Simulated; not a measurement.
# Br, PBE: a self-consistent calculation at fixed positions

Program: an electronic-structure code (development build), plane waves with its own PAW datasets. The cell is a known structure type with other elements put in, then strained and with its atoms displaced. It was generated, and needn't be a real material.

## Input

Lengths are in Å, energies in eV and positions fractional. Keys for the starting density, mixing and convergence are left out.

```yaml
crystal:
  lattice:
    - [0.034513, 2.536697, 2.615229]
    - [2.696862, 0.048378, 2.601363]
    - [2.787677, 2.613647, -0.042437]
  atoms:
    - { symbol: Br, position: [0.038357, 0.023973, 0.017815] }
kpoints:
  mp_grid: { grid: [6, 6, 6], shift: [0.0, 0.5, 0.5] }
magnetization:
  spin_polarized: false
scf:
  occupations: { method: fermi_dirac }
  lower_state_search: "off"
hamiltonian:
  pseudopotentials: { kind: paw }
  xc: pbe
basis:
  ecutwfc: 420
```

## Result

- Free energy: -2782.4081 eV per cell, -2782.4081 eV per atom (its zero depends on the PAW datasets)
- Energy extrapolated to zero smearing: -2782.3602 eV per cell
- Valence electrons: 7
- k-points at the start of the run: 108
- Spin: not polarised

Electrons near each atom are the smooth valence density's integral over a sphere (radii in Å: Br 1.40). The spheres may overlap, only waves up to 11 Å⁻¹ are summed, and the values aren't ionic charges.

| Atom | Electrons |
|---|---|
| Br 1 | 5.69 |

Long-wave Fourier components of the smooth valence density, as its integral over the cell times exp(-iG·r), in electrons:

| h k l | d, Å | Re | Im |
|---|---|---|---|
| 0 0 1 | 3.119 | 2.92 | -0.33 |
| 1 1 1 | 3.054 | 2.48 | -1.37 |
| 1 0 0 | 3.000 | 2.68 | -0.66 |
| 0 1 0 | 2.982 | 2.70 | -0.41 |
| 0 1 1 | 2.722 | 2.16 | -0.58 |
| 1 1 0 | 2.629 | 1.91 | -0.79 |
| 1 0 1 | 2.549 | 1.80 | -0.66 |
| 1 0 -1 | 1.911 | 0.57 | -0.07 |
| 1 1 2 | 1.906 | 0.46 | -0.32 |
| 1 2 1 | 1.872 | 0.41 | -0.31 |
| 0 1 -1 | 1.839 | 0.46 | -0.02 |
| 2 1 1 | 1.821 | 0.32 | -0.29 |
| 1 -1 0 | 1.818 | 0.43 | -0.04 |
| 0 1 2 | 1.660 | 0.10 | -0.04 |

This state isn't known to be the ground state.
